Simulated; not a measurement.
# Ca4H8, a composed functional: a self-consistent calculation at fixed positions

Program: an electronic-structure code (development build), plane waves with its own PAW datasets. The cell is strained, with displaced atoms. It was generated, and needn't be a real material.

## Input

Lengths are in Å, energies in eV and positions fractional. Keys for the starting density, mixing and convergence are left out.

```yaml
crystal:
  lattice:
    - [5.916963, -0.106941, 0.165595]
    - [-0.064182, 3.442768, -0.089353]
    - [0.187996, -0.16902, 6.484112]
  atoms:
    - { symbol: Ca, position: [0.261095, 0.289527, 0.886993] }
    - { symbol: Ca, position: [0.261371, 0.743403, 0.390668] }
    - { symbol: Ca, position: [0.761359, 0.254923, 0.589316] }
    - { symbol: Ca, position: [0.750496, 0.775382, 0.110357] }
    - { symbol: H, position: [0.612941, 0.234521, 0.930628] }
    - { symbol: H, position: [0.88838, 0.738781, 0.439109] }
    - { symbol: H, position: [0.154503, 0.299396, 0.532769] }
    - { symbol: H, position: [0.365334, 0.759657, 0.038497] }
    - { symbol: H, position: [0.000803, 0.272176, 0.170364] }
    - { symbol: H, position: [0.511621, 0.753609, 0.661285] }
    - { symbol: H, position: [0.455858, 0.287084, 0.349996] }
    - { symbol: H, position: [0.023071, 0.788159, 0.839266] }
kpoints:
  mp_grid: { grid: [3, 5, 3], shift: [0.5, 0.0, 0.0] }
magnetization:
  spin_polarized: false
scf:
  occupations: { method: fermi_dirac, width: 0.0157 }
  lower_state_search: "off"
hamiltonian:
  pseudopotentials: { kind: paw }
  xc: { exchange: { rpw86: 0.52, slater: 0.48 }, correlation: pbe }
basis:
  ecutwfc: 420
```

## Result

- Free energy: -7311.4728 eV per cell, -609.2894 eV per atom (its zero depends on the PAW datasets)
- Energy extrapolated to zero smearing: -7311.4728 eV per cell
- Valence electrons: 48
- k-points at the start of the run: 23
- Spin: not polarised

Electrons near each atom are the smooth valence density's integral over a sphere (radii in Å: Ca 1.40, H 0.66). The spheres may overlap, only waves up to 11 Å⁻¹ are summed, and the values aren't ionic charges.

| Atom | Electrons |
|---|---|
| Ca 1 | 8.62 |
| Ca 2 | 8.71 |
| Ca 3 | 8.56 |
| Ca 4 | 8.52 |
| H 5 | 0.67 |
| H 6 | 0.69 |
| H 7 | 0.69 |
| H 8 | 0.68 |
| H 9 | 0.63 |
| H 10 | 0.63 |
| H 11 | 0.65 |
| H 12 | 0.63 |

Long-wave Fourier components of the smooth valence density, as the integral over the cell of the density times exp(-iG·r), in electrons:

| h k l | d, Å | Re | Im |
|---|---|---|---|
| 0 0 1 | 6.470 | -0.92 | -0.72 |
| 1 0 0 | 5.907 | -0.60 | -0.66 |
| 1 0 1 | 4.488 | -0.23 | -0.48 |
| 1 0 -1 | 4.247 | -1.61 | -0.17 |
| 0 1 0 | 3.438 | -1.29 | 0.16 |
| 0 0 2 | 3.235 | 7.15 | 1.12 |
| 0 1 -1 | 3.101 | -11.9 | 1.73 |
| 1 -1 0 | 3.017 | 0.04 | 2.75 |
| 0 1 1 | 2.974 | 12.5 | -0.36 |
| 2 0 0 | 2.954 | -19.3 | 2.51 |
| 1 1 0 | 2.928 | 0.14 | 2.25 |
| 1 0 2 | 2.906 | 20.1 | 0.10 |
| 1 -1 1 | 2.814 | 14.6 | 0.96 |
| 1 0 -2 | 2.773 | -19.5 | 2.15 |

This state isn't known to be the ground state.
